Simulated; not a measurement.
# YCl6LiCs2, r2SCAN: a self-consistent calculation at fixed positions

Program: an electronic-structure code (development build), plane waves with its own PAW datasets. The cell is strained, with displaced atoms. It was generated, and needn't be a real material.

## Input

Lengths are in Å, energies in eV and positions fractional. Keys for the starting density, mixing and convergence are left out.

```yaml
crystal:
  lattice:
    - [-0.115242, 5.459322, 5.457537]
    - [5.289461, -0.10781, 5.450105]
    - [5.082403, 5.244832, 0.099248]
  atoms:
    - { symbol: "Y", position: [0.004217, 0.986082, 0.031934] }
    - { symbol: Cl, position: [0.743967, 0.199194, 0.30137] }
    - { symbol: Cl, position: [0.206427, 0.67941, 0.327227] }
    - { symbol: Cl, position: [0.280475, 0.720083, 0.728764] }
    - { symbol: Cl, position: [0.728537, 0.282566, 0.69994] }
    - { symbol: Cl, position: [0.258036, 0.266917, 0.784038] }
    - { symbol: Cl, position: [0.749883, 0.771488, 0.222512] }
    - { symbol: Li, position: [0.502698, 0.452626, 0.551049] }
    - { symbol: Cs, position: [0.255538, 0.22588, 0.251398] }
    - { symbol: Cs, position: [0.780447, 0.722316, 0.729121] }
kpoints:
  mp_grid: { grid: [3, 3, 3], shift: [0.0, 0.0, 0.0] }
magnetization:
  spin_polarized: false
scf:
  occupations: { method: fermi_dirac }
  lower_state_search: "off"
hamiltonian:
  pseudopotentials: { kind: paw }
  xc: r2scan
basis:
  ecutwfc: 500
```

## Result

- Free energy: -21960.7034 eV per cell, -2196.0703 eV per atom (its zero depends on the PAW datasets)
- Energy extrapolated to zero smearing: -21960.7034 eV per cell
- Valence electrons: 74
- k-points at the start of the run: 14
- Spin: not polarised

Electrons near each atom are the smooth valence density's integral over a sphere (radii in Å: Y 1.40, Cl 1.28, Li 1.40, Cs 1.40). The spheres may overlap, only waves up to 11 Å⁻¹ are summed, and the values aren't ionic charges.

| Atom | Electrons |
|---|---|
| Y 1 | 8.65 |
| Cl 2 | 6.27 |
| Cl 3 | 6.24 |
| Cl 4 | 6.22 |
| Cl 5 | 6.26 |
| Cl 6 | 6.24 |
| Cl 7 | 6.25 |
| Li 8 | 3.08 |
| Cs 9 | 6.68 |
| Cs 10 | 6.69 |

Long-wave Fourier components of the smooth valence density, as its integral over the cell times exp(-iG·r), in electrons:

| h k l | d, Å | Re | Im |
|---|---|---|---|
| 1 0 0 | 6.304 | 6.34 | -0.01 |
| 0 1 0 | 6.297 | 3.17 | -0.23 |
| 1 1 1 | 6.124 | 2.98 | -0.62 |
| 0 0 1 | 5.975 | 0.02 | -0.28 |
| 1 1 0 | 5.403 | 7.97 | 7.69 |
| 1 0 1 | 5.398 | 9.51 | -5.83 |
| 0 1 1 | 5.236 | 9.89 | -6.65 |
| 1 -1 0 | 3.878 | 8.30 | -0.65 |
| 2 1 1 | 3.858 | 9.17 | -3.48 |
| 1 2 1 | 3.795 | 7.48 | 5.17 |
| 0 1 -1 | 3.780 | 8.85 | 6.52 |
| 1 0 -1 | 3.726 | 6.63 | 2.60 |
| 1 1 2 | 3.649 | 7.15 | -4.25 |
| 2 0 1 | 3.316 | 3.25 | 0.07 |

This state isn't known to be the ground state.
